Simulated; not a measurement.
# Sb3RuHf2, PBE: a self-consistent calculation at fixed positions

Program: an electronic-structure code (development build), plane waves with its own PAW datasets. The cell is a known structure type with other elements put in, at an estimated volume. It was generated, and needn't be a real material.

## Input

Lengths are in Å, energies in eV and positions fractional. Keys for the starting density, mixing and convergence are left out.

```yaml
crystal:
  lattice:
    - [3.888315, 0.0, 0.0]
    - [0.0, 3.888315, 0.0]
    - [0.0, 0.0, 8.521752]
  atoms:
    - { symbol: Sb, position: [0.5, 0.5, 0.0] }
    - { symbol: Ru, position: [0.0, 0.0, 0.0] }
    - { symbol: Hf, position: [0.0, 0.5, 0.734] }
    - { symbol: Hf, position: [0.5, 0.0, 0.266] }
    - { symbol: Sb, position: [0.0, 0.5, 0.382] }
    - { symbol: Sb, position: [0.5, 0.0, 0.618] }
kpoints:
  mp_grid: { grid: [5, 5, 2], shift: [0.5, 0.5, 0.5] }
magnetization:
  spin_polarized: false
scf:
  occupations: { method: fermi_dirac }
  lower_state_search: "off"
hamiltonian:
  pseudopotentials: { kind: paw }
  xc: pbe
basis:
  ecutwfc: 420
```

## Result

- Free energy: -56776.4940 eV per cell, -9462.7490 eV per atom (its zero depends on the PAW datasets)
- Energy extrapolated to zero smearing: -56776.4190 eV per cell
- Valence electrons: 113
- k-points at the start of the run: 6
- Spin: not polarised

Electrons near each atom are the smooth valence density's integral over a sphere (radii in Å: Sb 1.40, Ru 1.40, Hf 1.40). The spheres may overlap, only waves up to 11 Å⁻¹ are summed, and the values aren't ionic charges.

| Atom | Electrons |
|---|---|
| Sb 1 | 13.34 |
| Ru 2 | 15.14 |
| Hf 3 | 23.99 |
| Hf 4 | 23.99 |
| Sb 5 | 13.28 |
| Sb 6 | 13.28 |

Long-wave Fourier components of the smooth valence density, as its integral over the cell times exp(-iG·r), in electrons:

| h k l | d, Å | Re | Im |
|---|---|---|---|
| 0 0 1 | 8.522 | 3.44 | 0.00 |
| 0 0 2 | 4.261 | -15.4 | 0.00 |
| 0 1 0 | 3.888 | 1.12 | 0.00 |
| 1 0 0 | 3.888 | 1.12 | 0.00 |
| 0 1 1 | 3.538 | 1.03 | -24.5 |
| 0 1 -1 | 3.538 | 1.03 | 24.5 |
| 1 0 1 | 3.538 | 1.03 | 24.5 |
| 1 0 -1 | 3.538 | 1.03 | -24.5 |
| 0 1 2 | 2.872 | 0.72 | -10.4 |
| 0 1 -2 | 2.872 | 0.72 | 10.4 |
| 1 0 2 | 2.872 | 0.72 | 10.4 |
| 1 0 -2 | 2.872 | 0.72 | -10.4 |
| 0 0 3 | 2.841 | 37.9 | 0.00 |
| 1 1 0 | 2.749 | -31.9 | 0.00 |

This state isn't known to be the ground state.
